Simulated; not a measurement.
# Te2OsSc6, r2SCAN: a self-consistent calculation at fixed positions

Program: an electronic-structure code (development build), plane waves with its own PAW datasets. The cell matches entry 4344168 of the Crystallography Open Database, at 1.020 times its volume per atom.

## Input

Lengths are in Å, energies in eV and positions fractional. Keys for the starting density, mixing and convergence are left out.

```yaml
crystal:
  lattice:
    - [7.677153, 0.0, 0.0]
    - [-3.838577, 6.648614, 0.0]
    - [0.0, 0.0, 3.889409]
  atoms:
    - { symbol: Te, position: [0.3333, 0.6667, 0.0] }
    - { symbol: Te, position: [0.6667, 0.3333, 0.0] }
    - { symbol: Os, position: [0.0, 0.0, 0.5] }
    - { symbol: Sc, position: [0.6126, 0.0, 0.5] }
    - { symbol: Sc, position: [0.3874, 0.3874, 0.5] }
    - { symbol: Sc, position: [0.0, 0.6126, 0.5] }
    - { symbol: Sc, position: [0.2386, 0.0, 0.0] }
    - { symbol: Sc, position: [0.7614, 0.7614, 0.0] }
    - { symbol: Sc, position: [0.0, 0.2386, 0.0] }
kpoints:
  mp_grid: { grid: [3, 3, 5], shift: [0.0, 0.0, 0.5] }
magnetization:
  spin_polarized: false
scf:
  occupations: { method: gaussian, width: 0.0507 }
  lower_state_search: "off"
hamiltonian:
  pseudopotentials: { kind: paw }
  xc: r2scan
basis:
  ecutwfc: 500
```

## Result

- Free energy: -38238.0168 eV per cell, -4248.6685 eV per atom (its zero depends on the PAW datasets)
- Energy extrapolated to zero smearing: -38238.0124 eV per cell
- Valence electrons: 114
- k-points at the start of the run: 12
- Spin: not polarised

Electrons near each atom are the smooth valence density's integral over a sphere (radii in Å: Te 1.40, Os 1.40, Sc 1.40). The spheres may overlap, only waves up to 11 Å⁻¹ are summed, and the values aren't ionic charges.

| Atom | Electrons |
|---|---|
| Te 1 | 14.30 |
| Te 2 | 14.30 |
| Os 3 | 15.00 |
| Sc 4 | 9.47 |
| Sc 5 | 9.47 |
| Sc 6 | 9.47 |
| Sc 7 | 9.66 |
| Sc 8 | 9.66 |
| Sc 9 | 9.66 |

Long-wave Fourier components of the smooth valence density, as its integral over the cell times exp(-iG·r), in electrons:

| h k l | d, Å | Re | Im |
|---|---|---|---|
| 0 1 0 | 6.649 | 6.26 | 0.00 |
| 1 0 0 | 6.649 | 6.26 | 0.00 |
| 1 -1 0 | 6.649 | 6.24 | 0.00 |
| 0 0 1 | 3.889 | 11.2 | 0.00 |
| 1 1 0 | 3.839 | 17.1 | 3.26 |
| 1 -2 0 | 3.839 | 17.1 | 3.26 |
| 2 -1 0 | 3.839 | 17.1 | -3.26 |
| 0 1 1 | 3.357 | -8.99 | 0.00 |
| 0 1 -1 | 3.357 | -8.99 | 0.00 |
| 1 0 1 | 3.357 | -8.99 | 0.00 |
| 1 0 -1 | 3.357 | -8.99 | 0.00 |
| 1 -1 1 | 3.357 | -9.00 | 0.00 |
| 1 -1 -1 | 3.357 | -9.00 | 0.00 |
| 0 2 0 | 3.324 | 1.94 | 0.00 |

This state isn't known to be the ground state.
